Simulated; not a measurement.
# Ag2N2Mn6O, PBE: a self-consistent calculation at fixed positions

Program: an electronic-structure code (development build), plane waves with its own PAW datasets. The cell is a crystal's, with a point defect. It was generated, and needn't be a real material.

## Input

Lengths are in Å, energies in eV and positions fractional. Keys for the starting density, mixing and convergence are left out.

```yaml
crystal:
  lattice:
    - [8.234743, -0.009385, -0.044145]
    - [-0.004693, 4.16639, -0.020171]
    - [-0.022072, -0.020171, 4.09581]
  atoms:
    - { symbol: Ag, position: [0.982369, 0.00645, 0.018542] }
    - { symbol: Ag, position: [0.516178, 0.003627, 0.00742] }
    - { symbol: "N", position: [0.235236, 0.493531, 0.493704] }
    - { symbol: "N", position: [0.761742, 0.515735, 0.528658] }
    - { symbol: Mn, position: [0.005845, 0.494005, 0.491766], spin: 4.5 }
    - { symbol: Mn, position: [0.505932, 0.55381, 0.491541], spin: 4.5 }
    - { symbol: Mn, position: [0.250796, 0.991353, 0.515897], spin: 4.5 }
    - { symbol: Mn, position: [0.745154, 0.995758, 0.497226], spin: -4.5 }
    - { symbol: Mn, position: [0.24807, 0.506047, 0.967654], spin: -4.5 }
    - { symbol: Mn, position: [0.748135, 0.492533, 0.00941], spin: -4.5 }
    - { symbol: O, position: [0.535792, 0.96076, 0.451963] }
kpoints:
  mp_grid: { grid: [3, 4, 5], shift: [0.0, 0.5, 0.5] }
magnetization:
  spin_polarized: true
scf:
  occupations: { method: fermi_dirac }
hamiltonian:
  pseudopotentials: { kind: paw }
  xc: pbe
basis:
  ecutwfc: 420
```

## Result

- Free energy: -39906.3759 eV per cell, -3627.8524 eV per atom (its zero depends on the PAW datasets)
- Energy extrapolated to zero smearing: -39906.2511 eV per cell
- Valence electrons: 144
- k-points at the start of the run: 30
- Spin: collinear
- Total spin moment of the cell: about 0.0 μB

Electrons near each atom are the smooth valence density's integral over a sphere (radii in Å: Ag 1.40, N 1.02, Mn 1.40, O 0.95). The spheres may overlap, only waves up to 11 Å⁻¹ are summed, and the values aren't ionic charges. The spin moments are the program's own, from other spheres that don't overlap.

| Atom | Electrons | Spin moment, μB |
|---|---|---|
| Ag 1 | 18.13 | -0.01 |
| Ag 2 | 18.60 | -0.04 |
| N 3 | 5.00 | -0.01 |
| N 4 | 4.97 | 0.03 |
| Mn 5 | 14.67 | 2.79 |
| Mn 6 | 15.12 | 2.44 |
| Mn 7 | 14.37 | 3.17 |
| Mn 8 | 15.22 | -2.43 |
| Mn 9 | 14.45 | -2.96 |
| Mn 10 | 14.51 | -3.00 |
| O 11 | 6.00 | 0.03 |

Long-wave Fourier components of the smooth valence density, as its integral over the cell times exp(-iG·r), in electrons:

| h k l | d, Å | Re | Im |
|---|---|---|---|
| 1 0 0 | 8.234 | -5.25 | 5.09 |
| 0 1 0 | 4.166 | 3.48 | 4.97 |
| 2 0 0 | 4.117 | 1.79 | -5.03 |
| 0 0 1 | 4.096 | -7.03 | -1.88 |
| 1 -1 0 | 3.721 | -6.67 | 9.85 |
| 1 1 0 | 3.714 | -5.75 | -1.56 |
| 1 0 -1 | 3.683 | 0.02 | 1.76 |
| 1 0 1 | 3.651 | 8.27 | 2.66 |
| 0 1 -1 | 2.935 | 6.39 | -2.66 |
| 2 -1 0 | 2.932 | 13.9 | -2.30 |
| 2 1 0 | 2.925 | 15.2 | 2.26 |
| 2 0 -1 | 2.919 | 7.25 | 10.7 |
| 0 1 1 | 2.906 | 6.64 | -9.22 |
| 2 0 1 | 2.888 | 6.11 | -3.22 |

This state isn't known to be the ground state.
